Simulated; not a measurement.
# F6Br2, r2SCAN with spin-orbit coupling: a self-consistent calculation at fixed positions

Program: an electronic-structure code (development build), plane waves with its own PAW datasets. The cell matches entry 1536698 of the Crystallography Open Database, at 0.996 times its volume per atom.

## Input

Lengths are in Å, energies in eV and positions fractional. Keys for the starting density, mixing and convergence are left out.

```yaml
crystal:
  lattice:
    - [2.654034, 3.647736, 0.0]
    - [2.654034, -3.647736, 0.0]
    - [0.0, 0.0, -6.61536]
  atoms:
    - { symbol: F, position: [0.1177, 0.8823, 0.032] }
    - { symbol: F, position: [0.8823, 0.1177, 0.532] }
    - { symbol: F, position: [0.5642, 0.4358, 0.7832] }
    - { symbol: F, position: [0.4358, 0.5642, 0.2832] }
    - { symbol: F, position: [0.2412, 0.7588, 0.6948] }
    - { symbol: F, position: [0.7588, 0.2412, 0.1948] }
    - { symbol: Br, position: [0.3415, 0.6585, 0.928] }
    - { symbol: Br, position: [0.6585, 0.3415, 0.428] }
kpoints:
  mp_grid: { grid: [4, 4, 3], shift: [0.0, 0.0, 0.5] }
magnetization:
  noncollinear: true
  spin_orbit: true
scf:
  occupations: { method: fermi_dirac }
hamiltonian:
  pseudopotentials: { kind: paw_fr }
  xc: r2scan
basis:
  ecutwfc: 500
```

## Result

- Free energy: -10426.9303 eV per cell, -1303.3663 eV per atom (its zero depends on the PAW datasets)
- Energy extrapolated to zero smearing: -10426.9303 eV per cell
- Valence electrons: 56
- k-points at the start of the run: 14
- Spin: spinor wavefunctions, with every site's spin moment under 0.01 μB

Electrons near each atom are the smooth valence density's integral over a sphere (radii in Å: F 0.96, Br 1.40). The spheres may overlap, only waves up to 11 Å⁻¹ are summed, and the values aren't ionic charges.

| Atom | Electrons |
|---|---|
| F 1 | 6.73 |
| F 2 | 6.73 |
| F 3 | 6.71 |
| F 4 | 6.71 |
| F 5 | 6.74 |
| F 6 | 6.74 |
| Br 7 | 7.10 |
| Br 8 | 7.10 |

Long-wave Fourier components of the smooth valence density, as its integral over the cell times exp(-iG·r), in electrons:

| h k l | d, Å | Re | Im |
|---|---|---|---|
| 0 1 0 | 4.292 | -5.99 | 0.00 |
| 1 0 0 | 4.292 | -5.99 | 0.00 |
| 1 -1 0 | 3.648 | -5.08 | 0.00 |
| 0 1 1 | 3.601 | -7.23 | 7.87 |
| 0 1 -1 | 3.601 | 7.23 | 7.87 |
| 1 0 1 | 3.601 | 7.23 | -7.87 |
| 1 0 -1 | 3.601 | -7.23 | -7.87 |
| 0 0 2 | 3.308 | -4.76 | -2.26 |
| 1 -1 1 | 3.194 | 4.59 | -7.37 |
| 1 -1 -1 | 3.194 | -4.59 | -7.37 |
| 1 1 0 | 2.654 | 33.5 | 0.00 |
| 0 1 2 | 2.620 | 13.4 | -8.63 |
| 0 1 -2 | 2.620 | 13.4 | 8.63 |
| 1 0 2 | 2.620 | 13.4 | -8.63 |

This state isn't known to be the ground state.
